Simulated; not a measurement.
# NaBeH3, PBE0: a self-consistent calculation at fixed positions

Program: an electronic-structure code (development build), plane waves with its own PAW datasets. The cell matches entry 4343940 of the Crystallography Open Database, at 0.975 times its volume per atom.

## Input

Lengths are in Å, energies in eV and positions fractional. Keys for the starting density, mixing and convergence are left out.

```yaml
crystal:
  lattice:
    - [3.238249, 0.0, 0.0]
    - [0.0, 3.238249, 0.0]
    - [0.0, 0.0, 3.238249]
  atoms:
    - { symbol: Na, position: [0.5, 0.5, 0.5] }
    - { symbol: Be, position: [0.0, 0.0, 0.0] }
    - { symbol: H, position: [0.0, 0.0, 0.5] }
    - { symbol: H, position: [0.5, 0.0, 0.0] }
    - { symbol: H, position: [0.0, 0.5, 0.0] }
kpoints:
  mp_grid: { grid: [4, 4, 4], shift: [0, 0, 0] }
magnetization:
  spin_polarized: false
scf:
  occupations: { method: methfessel_paxton, width: 0.0278 }
hamiltonian:
  pseudopotentials: { kind: paw }
  xc: pbe0
basis:
  ecutwfc: 420
```

## Result

The hybrid ran on the mesh above. Its free energy and density were then corrected to a 6×6×6 mesh, by adding the change that a PBE run showed between the two meshes.

- Free energy: -1627.6436 eV per cell, -325.5287 eV per atom (its zero depends on the PAW datasets)
- Valence electrons: 14
- k-points at the start of the run: 10
- Spin: not polarised

Electrons near each atom are the smooth valence density's integral over a sphere (radii in Å: Na 1.40, Be 1.31, H 0.66). The spheres may overlap, only waves up to 11 Å⁻¹ are summed, and the values aren't ionic charges.

| Atom | Electrons |
|---|---|
| Na 1 | 8.51 |
| Be 2 | 2.28 |
| H 3 | 0.73 |
| H 4 | 0.73 |
| H 5 | 0.73 |

Long-wave Fourier components of the smooth valence density, as its integral over the cell times exp(-iG·r), in electrons:

| h k l | d, Å | Re | Im |
|---|---|---|---|
| 0 0 1 | 3.238 | -5.43 | 0.00 |
| 0 1 0 | 3.238 | -5.43 | 0.00 |
| 1 0 0 | 3.238 | -5.43 | 0.00 |
| 0 1 1 | 2.290 | 5.39 | 0.00 |
| 0 1 -1 | 2.290 | 5.39 | 0.00 |
| 1 0 1 | 2.290 | 5.39 | 0.00 |
| 1 0 -1 | 2.290 | 5.39 | 0.00 |
| 1 1 0 | 2.290 | 5.39 | 0.00 |
| 1 -1 0 | 2.290 | 5.39 | 0.00 |
| 1 1 1 | 1.870 | -6.41 | 0.00 |
| 1 1 -1 | 1.870 | -6.41 | 0.00 |
| 1 -1 1 | 1.870 | -6.41 | 0.00 |
| 1 -1 -1 | 1.870 | -6.41 | 0.00 |
| 0 0 2 | 1.619 | 5.37 | 0.00 |

This state isn't known to be the ground state.
